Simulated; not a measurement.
# Cu2O4Rb2, PBE: a self-consistent calculation at fixed positions

Program: an electronic-structure code (development build), plane waves with its own PAW datasets. The cell is strained, with displaced atoms. It was generated, and needn't be a real material.

## Input

Lengths are in Å, energies in eV and positions fractional. Keys for the starting density, mixing and convergence are left out.

```yaml
crystal:
  lattice:
    - [4.688374, 0.041427, -0.016166]
    - [2.292101, -6.036706, 0.01895]
    - [0.018364, 0.024424, -5.510789]
  atoms:
    - { symbol: Cu, position: [0.00509, 0.998862, 0.781267], spin: 1, spin_axis: [0.25369, -0.026, -0.96694] }
    - { symbol: Cu, position: [0.014013, 0.002871, 0.264087], spin: 1, spin_axis: [-0.4816, 0.18645, 0.85633] }
    - { symbol: O, position: [0.116173, 0.792417, 0.020496] }
    - { symbol: O, position: [0.876271, 0.191969, 0.494554] }
    - { symbol: O, position: [0.883018, 0.212022, 0.022293] }
    - { symbol: O, position: [0.081426, 0.788976, 0.521171] }
    - { symbol: Rb, position: [0.255022, 0.402993, 0.770116] }
    - { symbol: Rb, position: [0.628795, 0.627609, 0.240032] }
kpoints:
  mp_grid: { grid: [4, 3, 3], shift: [0.0, 0.0, 0.0] }
magnetization:
  noncollinear: true
  spin_orbit: false
scf:
  occupations: { method: cold, width: 0.0427 }
hamiltonian:
  pseudopotentials: { kind: paw }
  xc: pbe
basis:
  ecutwfc: 420
```

## Result

- Free energy: -22052.1894 eV per cell, -2756.5237 eV per atom (its zero depends on the PAW datasets)
- Energy extrapolated to zero smearing: -22052.1894 eV per cell
- Valence electrons: 80
- k-points at the start of the run: 19
- Spin: spinor wavefunctions, with every site's spin moment under 0.01 μB

Electrons near each atom are the smooth valence density's integral over a sphere (radii in Å: Cu 1.40, O 0.95, Rb 1.40). The spheres may overlap, only waves up to 11 Å⁻¹ are summed, and the values aren't ionic charges.

| Atom | Electrons |
|---|---|
| Cu 1 | 19.45 |
| Cu 2 | 19.94 |
| O 3 | 5.64 |
| O 4 | 5.62 |
| O 5 | 5.60 |
| O 6 | 5.55 |
| Rb 7 | 7.48 |
| Rb 8 | 7.50 |

Long-wave Fourier components of the smooth valence density, as the integral over the cell of the density times exp(-iG·r), in electrons:

| h k l | d, Å | Re | Im |
|---|---|---|---|
| 0 1 0 | 6.056 | 30.4 | 1.02 |
| 0 0 1 | 5.511 | 3.07 | -1.27 |
| 1 0 0 | 4.398 | 44.8 | -2.48 |
| 1 1 0 | 4.346 | 46.4 | -1.53 |
| 0 1 -1 | 4.094 | -5.72 | 0.86 |
| 0 1 1 | 4.058 | 6.38 | -1.43 |
| 1 0 1 | 3.453 | 9.03 | 1.11 |
| 1 0 -1 | 3.421 | -7.10 | -3.93 |
| 1 1 1 | 3.418 | -9.13 | -4.65 |
| 1 1 -1 | 3.408 | 12.3 | 2.07 |
| 1 -1 0 | 3.086 | 28.6 | 1.56 |
| 1 2 0 | 3.033 | 30.1 | -1.39 |
| 0 2 0 | 3.028 | 14.7 | -1.23 |
| 0 0 2 | 2.755 | -17.1 | 5.12 |

This state isn't known to be the ground state.
